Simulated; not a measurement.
# Os4Th2, r2SCAN: a self-consistent calculation at fixed positions

Program: an electronic-structure code (development build), plane waves with its own PAW datasets. The cell matches entry 1539218 of the Crystallography Open Database, at 1.046 times its volume per atom.

## Input

Lengths are in Å, energies in eV and positions fractional. Keys for the starting density, mixing and convergence are left out.

```yaml
crystal:
  lattice:
    - [0.0, 3.90960854, 3.90960854]
    - [3.90960854, 0.0, 3.90960854]
    - [3.90960854, 3.90960854, 0.0]
  atoms:
    - { symbol: Os, position: [0.625, 0.625, 0.625] }
    - { symbol: Os, position: [0.125, 0.625, 0.625] }
    - { symbol: Os, position: [0.625, 0.625, 0.125] }
    - { symbol: Os, position: [0.625, 0.125, 0.625] }
    - { symbol: Th, position: [0.0, 0.0, 0.0] }
    - { symbol: Th, position: [0.25, 0.25, 0.25] }
kpoints:
  mp_grid: { grid: [4, 4, 4], shift: [0.0, 0.0, 0.0] }
magnetization:
  spin_polarized: false
scf:
  occupations: { method: fermi_dirac }
  lower_state_search: "off"
hamiltonian:
  pseudopotentials: { kind: paw }
  xc: r2scan
basis:
  ecutwfc: 500
```

## Result

- Free energy: -72081.0234 eV per cell, -12013.5039 eV per atom (its zero depends on the PAW datasets)
- Energy extrapolated to zero smearing: -72080.9342 eV per cell
- Valence electrons: 88
- k-points at the start of the run: 8
- Spin: not polarised

Electrons near each atom are the smooth valence density's integral over a sphere (radii in Å: Os 1.40, Th 1.40). The spheres may overlap, only waves up to 11 Å⁻¹ are summed, and the values aren't ionic charges.

| Atom | Electrons |
|---|---|
| Os 1 | 14.88 |
| Os 2 | 14.88 |
| Os 3 | 14.88 |
| Os 4 | 14.88 |
| Th 5 | 8.62 |
| Th 6 | 8.62 |

Long-wave Fourier components of the smooth valence density, as its integral over the cell times exp(-iG·r), in electrons:

| h k l | d, Å | Re | Im |
|---|---|---|---|
| 0 1 0 | 4.514 | -10.4 | 10.4 |
| 1 0 0 | 4.514 | -10.4 | 10.4 |
| 1 1 1 | 4.514 | -10.4 | -10.4 |
| 0 0 1 | 4.514 | -10.4 | 10.4 |
| 1 -1 0 | 2.764 | 6.13 | 0.00 |
| 1 2 1 | 2.764 | 6.13 | 0.00 |
| 2 1 1 | 2.764 | 6.13 | 0.00 |
| 0 1 -1 | 2.764 | 6.13 | 0.00 |
| 1 0 -1 | 2.764 | 6.13 | 0.00 |
| 1 1 2 | 2.764 | 6.13 | 0.00 |
| 0 2 1 | 2.358 | 11.5 | 11.5 |
| 1 2 0 | 2.358 | 11.5 | 11.5 |
| 2 0 1 | 2.358 | 11.5 | 11.5 |
| 2 1 0 | 2.358 | 11.5 | 11.5 |

This state isn't known to be the ground state.
